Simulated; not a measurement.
# Cu2Bi4O8, PBEsol: a self-consistent calculation at fixed positions

Program: an electronic-structure code (development build), plane waves with its own PAW datasets. The cell is disordered. It was generated, and needn't be a real material.

## Input

Lengths are in Å, energies in eV and positions fractional. Keys for the starting density, mixing and convergence are left out.

```yaml
crystal:
  lattice:
    - [6.539091, -0.246853, -0.432257]
    - [0.594085, 6.340173, 0.726437]
    - [-0.582927, -0.233349, 5.79011]
  atoms:
    - { symbol: Cu, position: [0.74548, 0.091101, 0.12351] }
    - { symbol: Cu, position: [0.116634, 0.846581, 0.369155] }
    - { symbol: Bi, position: [0.939677, 0.340896, 0.750829] }
    - { symbol: Bi, position: [0.449203, 0.087486, 0.660101] }
    - { symbol: Bi, position: [0.497931, 0.591452, 0.647547] }
    - { symbol: Bi, position: [0.134195, 0.378292, 0.284708] }
    - { symbol: O, position: [0.547968, 0.336304, 0.329159] }
    - { symbol: O, position: [0.344174, 0.353324, 0.946228] }
    - { symbol: O, position: [0.251823, 0.066488, 0.058069] }
    - { symbol: O, position: [0.498969, 0.800304, 0.155494] }
    - { symbol: O, position: [0.7749, 0.89523, 0.519358] }
    - { symbol: O, position: [0.091007, 0.954161, 0.769414] }
    - { symbol: O, position: [0.18839, 0.672926, 0.939993] }
    - { symbol: O, position: [0.741397, 0.483925, 0.145042] }
kpoints:
  mp_grid: { grid: [3, 3, 3], shift: [0.5, 0.5, 0.5] }
magnetization:
  spin_polarized: false
scf:
  occupations: { method: fermi_dirac }
  lower_state_search: "off"
hamiltonian:
  pseudopotentials: { kind: paw }
  xc: pbesol
basis:
  ecutwfc: 420
```

## Result

- Free energy: -66602.9049 eV per cell, -4757.3503 eV per atom (its zero depends on the PAW datasets)
- Energy extrapolated to zero smearing: -66602.7122 eV per cell
- Valence electrons: 146
- k-points at the start of the run: 14
- Spin: not polarised

Electrons near each atom are the smooth valence density's integral over a sphere (radii in Å: Cu 1.40, Bi 1.40, O 0.95). The spheres may overlap, only waves up to 11 Å⁻¹ are summed, and the values aren't ionic charges.

| Atom | Electrons |
|---|---|
| Cu 1 | 17.92 |
| Cu 2 | 17.95 |
| Bi 3 | 12.57 |
| Bi 4 | 12.59 |
| Bi 5 | 12.56 |
| Bi 6 | 12.64 |
| O 7 | 5.32 |
| O 8 | 5.33 |
| O 9 | 5.25 |
| O 10 | 5.17 |
| O 11 | 5.28 |
| O 12 | 5.24 |
| O 13 | 5.21 |
| O 14 | 5.25 |

Long-wave Fourier components of the smooth valence density, as its integral over the cell times exp(-iG·r), in electrons:

| h k l | d, Å | Re | Im |
|---|---|---|---|
| 1 0 0 | 6.458 | 1.34 | -8.64 |
| 0 1 0 | 6.385 | 11.4 | -10.7 |
| 0 0 1 | 5.730 | -1.16 | -10.6 |
| 1 0 -1 | 4.694 | -3.69 | 16.5 |
| 1 1 0 | 4.681 | 15.6 | 5.63 |
| 0 1 1 | 4.428 | 2.65 | -22.0 |
| 1 -1 0 | 4.412 | -9.04 | 2.23 |
| 0 1 -1 | 4.119 | -2.05 | -7.02 |
| 1 0 1 | 3.969 | 3.10 | -2.45 |
| 1 -1 -1 | 3.812 | -10.1 | 9.35 |
| 1 1 -1 | 3.752 | -17.8 | 8.62 |
| 1 1 1 | 3.510 | 13.0 | -6.84 |
| 1 -1 1 | 3.247 | -8.65 | 16.9 |
| 2 0 0 | 3.229 | -1.39 | -17.6 |

This state isn't known to be the ground state.
